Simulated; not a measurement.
# CuF4, a composed functional: a self-consistent calculation at fixed positions

Program: an electronic-structure code (development build), plane waves with its own PAW datasets. The system is an isolated atom, molecule or cluster in a periodic box.

## Input

Lengths are in Å, energies in eV and positions fractional. Keys for the starting density, mixing and convergence are left out.

```yaml
crystal:
  lattice:
    - [11.525237, 0.0, 0.0]
    - [0.0, 10.412128, 0.0]
    - [0.0, 0.0, 11.903636]
  atoms:
    - { symbol: Cu, position: [0.494026536, 0.504469367, 0.495413907], spin: 1 }
    - { symbol: F, position: [0.463458025, 0.568329455, 0.357833117] }
    - { symbol: F, position: [0.630418433, 0.590908274, 0.513961531] }
    - { symbol: F, position: [0.538588148, 0.431929513, 0.642166883] }
    - { symbol: F, position: [0.369581567, 0.409091726, 0.498019078] }
kpoints:
  mp_grid: { grid: [1, 1, 1], shift: [0, 0, 0] }
magnetization:
  spin_polarized: true
scf:
  occupations: { method: fermi_dirac }
hamiltonian:
  pseudopotentials: { kind: paw }
  xc: { preset: r2scan0, exx: 0.253 }
basis:
  ecutwfc: 500
```

## Result

- Free energy: -9857.9603 eV per cell, -1971.5921 eV per atom (its zero depends on the PAW datasets)
- Energy extrapolated to zero smearing: -9857.9603 eV per cell
- Valence electrons: 47
- k-points at the start of the run: 1
- Spin: collinear
- Total spin moment of the cell: about 1.0 μB

Electrons near each atom are the smooth valence density's integral over a sphere (radii in Å: Cu 1.40, F 0.96). The spheres may overlap, only waves up to 11 Å⁻¹ are summed, and the values aren't ionic charges. The spin moments are the program's own, from other spheres that don't overlap.

| Atom | Electrons | Spin moment, μB |
|---|---|---|
| Cu 1 | 19.40 | 0.27 |
| F 2 | 6.60 | -0.28 |
| F 3 | 6.62 | 0.20 |
| F 4 | 6.36 | 0.77 |
| F 5 | 6.69 | -0.01 |

Long-wave Fourier components of the smooth valence density, as its integral over the cell times exp(-iG·r), in electrons:

| h k l | d, Å | Re | Im |
|---|---|---|---|
| 0 0 1 | 11.904 | -40.9 | -0.18 |
| 1 0 0 | 11.525 | -41.1 | -0.65 |
| 0 1 0 | 10.412 | -42.4 | 0.60 |
| 1 0 1 | 8.280 | 32.3 | 1.03 |
| 1 0 -1 | 8.280 | 38.4 | 0.33 |
| 0 1 1 | 7.837 | 41.0 | -0.30 |
| 0 1 -1 | 7.837 | 32.9 | -0.77 |
| 1 1 0 | 7.726 | 33.3 | 0.05 |
| 1 -1 0 | 7.726 | 41.6 | 1.24 |
| 1 1 1 | 6.481 | -29.1 | -0.69 |
| 1 1 -1 | 6.481 | -26.5 | 0.44 |
| 1 -1 1 | 6.481 | -30.3 | -1.39 |
| 1 -1 -1 | 6.481 | -43.5 | -1.01 |
| 0 0 2 | 5.952 | 27.5 | 0.23 |

This state isn't known to be the ground state.
